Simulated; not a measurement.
# Cl18Cr6Rb6, PBE: a self-consistent calculation at fixed positions

Program: an electronic-structure code (development build), plane waves with its own PAW datasets. The cell is a slab in vacuum. It was generated, and needn't be a real material.

## Input

Lengths are in Å, energies in eV and positions fractional. Keys for the starting density, mixing and convergence are left out.

```yaml
crystal:
  lattice:
    - [6.330143, 0.0, 0.0]
    - [0.003881, -7.390535, 0.0]
    - [0.0, 0.0, 34.05042127]
  atoms:
    - { symbol: Cl, position: [0.74173, 0.257131, 0.24962981] }
    - { symbol: Cl, position: [0.735711, 0.745258, 0.438538] }
    - { symbol: Cl, position: [0.733282, 0.258473, 0.62946782] }
    - { symbol: Cl, position: [0.219558, 0.492285, 0.28099582] }
    - { symbol: Cl, position: [0.235682, 0.995215, 0.47080735] }
    - { symbol: Cl, position: [0.242181, 0.499919, 0.65912992] }
    - { symbol: Cl, position: [0.736406, 0.490356, 0.34360378] }
    - { symbol: Cl, position: [0.718658, 0.010665, 0.52877695] }
    - { symbol: Cl, position: [0.749254, 0.51169, 0.71623175] }
    - { symbol: Cl, position: [0.236986, 0.260098, 0.37498719] }
    - { symbol: Cl, position: [0.232211, 0.749618, 0.56017616] }
    - { symbol: Cl, position: [0.24497, 0.264752, 0.74810832] }
    - { symbol: Cl, position: [0.722596, 0.002179, 0.34460116] }
    - { symbol: Cl, position: [0.727449, 0.510547, 0.53072349] }
    - { symbol: Cl, position: [0.737964, 0.004868, 0.71719989] }
    - { symbol: Cl, position: [0.231748, 0.003241, 0.28173635] }
    - { symbol: Cl, position: [0.250022, 0.50449, 0.47105234] }
    - { symbol: Cl, position: [0.248202, 0.020835, 0.65769312] }
    - { symbol: Cr, position: [0.003941, 0.257509, 0.31107679] }
    - { symbol: Cr, position: [0.00027, 0.765133, 0.50031218] }
    - { symbol: Cr, position: [0.01732, 0.249669, 0.68422558] }
    - { symbol: Cr, position: [0.500239, 0.248446, 0.31461582] }
    - { symbol: Cr, position: [0.506931, 0.754865, 0.49776262] }
    - { symbol: Cr, position: [0.51041, 0.247284, 0.68714895] }
    - { symbol: Rb, position: [0.247114, 0.768055, 0.37507255] }
    - { symbol: Rb, position: [0.256184, 0.253481, 0.56249495] }
    - { symbol: Rb, position: [0.273558, 0.757767, 0.7503702] }
    - { symbol: Rb, position: [0.76795, 0.760894, 0.24984872] }
    - { symbol: Rb, position: [0.730655, 0.267038, 0.43868342] }
    - { symbol: Rb, position: [0.763845, 0.744421, 0.62551387] }
kpoints:
  mp_grid: { grid: [3, 3, 1], shift: [0.0, 0.5, 0.0] }
magnetization:
  spin_polarized: false
scf:
  occupations: { method: gaussian, width: 0.1658 }
  lower_state_search: "off"
hamiltonian:
  pseudopotentials: { kind: paw }
  xc: pbe
efield:
  axis: 3
  dipole_correction: true
basis:
  ecutwfc: 420
```

## Result

- Free energy: -59328.9631 eV per cell, -1977.6321 eV per atom (its zero depends on the PAW datasets)
- Energy extrapolated to zero smearing: -59328.4576 eV per cell
- Valence electrons: 264
- k-points at the start of the run: 5
- Spin: not polarised

Electrons near each atom are the smooth valence density's integral over a sphere (radii in Å: Cl 1.28, Cr 1.40, Rb 1.40). The spheres may overlap, only waves up to 11 Å⁻¹ are summed, and the values aren't ionic charges.

| Atom | Electrons |
|---|---|
| Cl 1 | 6.15 |
| Cl 2 | 6.19 |
| Cl 3 | 6.21 |
| Cl 4 | 6.18 |
| Cl 5 | 6.19 |
| Cl 6 | 6.19 |
| Cl 7 | 6.18 |
| Cl 8 | 6.18 |
| Cl 9 | 6.16 |
| Cl 10 | 6.17 |
| Cl 11 | 6.18 |
| Cl 12 | 6.16 |
| Cl 13 | 6.17 |
| Cl 14 | 6.18 |
| Cl 15 | 6.17 |
| Cl 16 | 6.17 |
| Cl 17 | 6.17 |
| Cl 18 | 6.21 |
| Cr 19 | 12.84 |
| Cr 20 | 12.83 |
| Cr 21 | 12.90 |
| Cr 22 | 12.80 |
| Cr 23 | 12.88 |
| Cr 24 | 12.91 |
| Rb 25 | 7.42 |
| Rb 26 | 7.42 |
| Rb 27 | 7.41 |
| Rb 28 | 7.41 |
| Rb 29 | 7.42 |
| Rb 30 | 7.42 |

Long-wave Fourier components of the smooth valence density, as its integral over the cell times exp(-iG·r), in electrons:

| h k l | d, Å | Re | Im |
|---|---|---|---|
| 0 0 1 | 34.050 | -150 | 0.04 |
| 0 0 2 | 17.025 | -30.6 | -0.43 |
| 0 0 3 | 11.350 | 52.1 | -0.51 |
| 0 0 4 | 8.513 | 44.9 | 2.63 |
| 0 1 0 | 7.391 | -0.03 | -24.7 |
| 0 1 1 | 7.222 | -0.48 | -5.33 |
| 0 1 -1 | 7.222 | -0.26 | -4.52 |
| 0 0 5 | 6.810 | -85.2 | -2.70 |
| 0 1 2 | 6.779 | 0.07 | 58.6 |
| 0 1 -2 | 6.779 | 2.28 | 57.9 |
| 1 0 0 | 6.330 | -2.16 | -0.44 |
| 1 0 1 | 6.223 | 12.0 | -2.37 |
| 1 0 -1 | 6.223 | -7.11 | 2.30 |
| 0 1 3 | 6.193 | 0.03 | -70.8 |

This state isn't known to be the ground state.
